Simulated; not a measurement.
# Be2O2Br2, r2SCAN: a self-consistent calculation at fixed positions

Program: an electronic-structure code (development build), plane waves with its own PAW datasets. The cell is a known structure type with other elements put in, then strained and with its atoms displaced. It was generated, and needn't be a real material.

## Input

Lengths are in Å, energies in eV and positions fractional. Keys for the starting density, mixing and convergence are left out.

```yaml
crystal:
  lattice:
    - [3.541469, -0.001671, -8.9e-05]
    - [-0.001671, 3.536478, -0.001039]
    - [-0.00015, -0.001757, 5.979268]
  atoms:
    - { symbol: Be, position: [0.008626, 0.487784, 0.148579] }
    - { symbol: Be, position: [0.5252, 0.0144, 0.839623] }
    - { symbol: O, position: [0.978377, 0.981517, 0.014637] }
    - { symbol: O, position: [0.452848, 0.436626, 0.976199] }
    - { symbol: Br, position: [0.022264, 0.490073, 0.660507] }
    - { symbol: Br, position: [0.518324, 0.946896, 0.358648] }
kpoints:
  mp_grid: { grid: [5, 5, 3], shift: [0.5, 0.5, 0.5] }
magnetization:
  spin_polarized: false
scf:
  occupations: { method: fermi_dirac }
  lower_state_search: "off"
hamiltonian:
  pseudopotentials: { kind: paw }
  xc: r2scan
basis:
  ecutwfc: 500
```

## Result

- Free energy: -6906.4078 eV per cell, -1151.0680 eV per atom (its zero depends on the PAW datasets)
- Energy extrapolated to zero smearing: -6906.3281 eV per cell
- Valence electrons: 30
- k-points at the start of the run: 38
- Spin: not polarised

Electrons near each atom are the smooth valence density's integral over a sphere (radii in Å: Be 1.31, O 0.95, Br 1.40). The spheres may overlap, only waves up to 11 Å⁻¹ are summed, and the values aren't ionic charges.

| Atom | Electrons |
|---|---|
| Be 1 | 1.76 |
| Be 2 | 2.00 |
| O 3 | 5.62 |
| O 4 | 5.63 |
| Br 5 | 6.09 |
| Br 6 | 6.08 |

Long-wave Fourier components of the smooth valence density, as its integral over the cell times exp(-iG·r), in electrons:

| h k l | d, Å | Re | Im |
|---|---|---|---|
| 0 0 1 | 5.979 | 6.21 | 0.76 |
| 1 0 0 | 3.542 | 0.15 | -0.77 |
| 0 1 0 | 3.537 | 0.23 | -0.47 |
| 1 0 -1 | 3.047 | -0.22 | -3.69 |
| 1 0 1 | 3.047 | 1.26 | 2.40 |
| 0 1 -1 | 3.045 | -1.11 | 3.27 |
| 0 1 1 | 3.043 | 1.41 | -6.79 |
| 0 0 2 | 2.990 | 6.81 | 0.68 |
| 1 -1 0 | 2.504 | 4.03 | 0.86 |
| 1 1 0 | 2.501 | 2.86 | 3.34 |
| 1 -1 1 | 2.310 | 8.94 | -0.86 |
| 1 -1 -1 | 2.309 | 8.20 | -0.84 |
| 1 1 -1 | 2.308 | 8.35 | 3.40 |
| 1 1 1 | 2.307 | 7.06 | 3.33 |

This state isn't known to be the ground state.
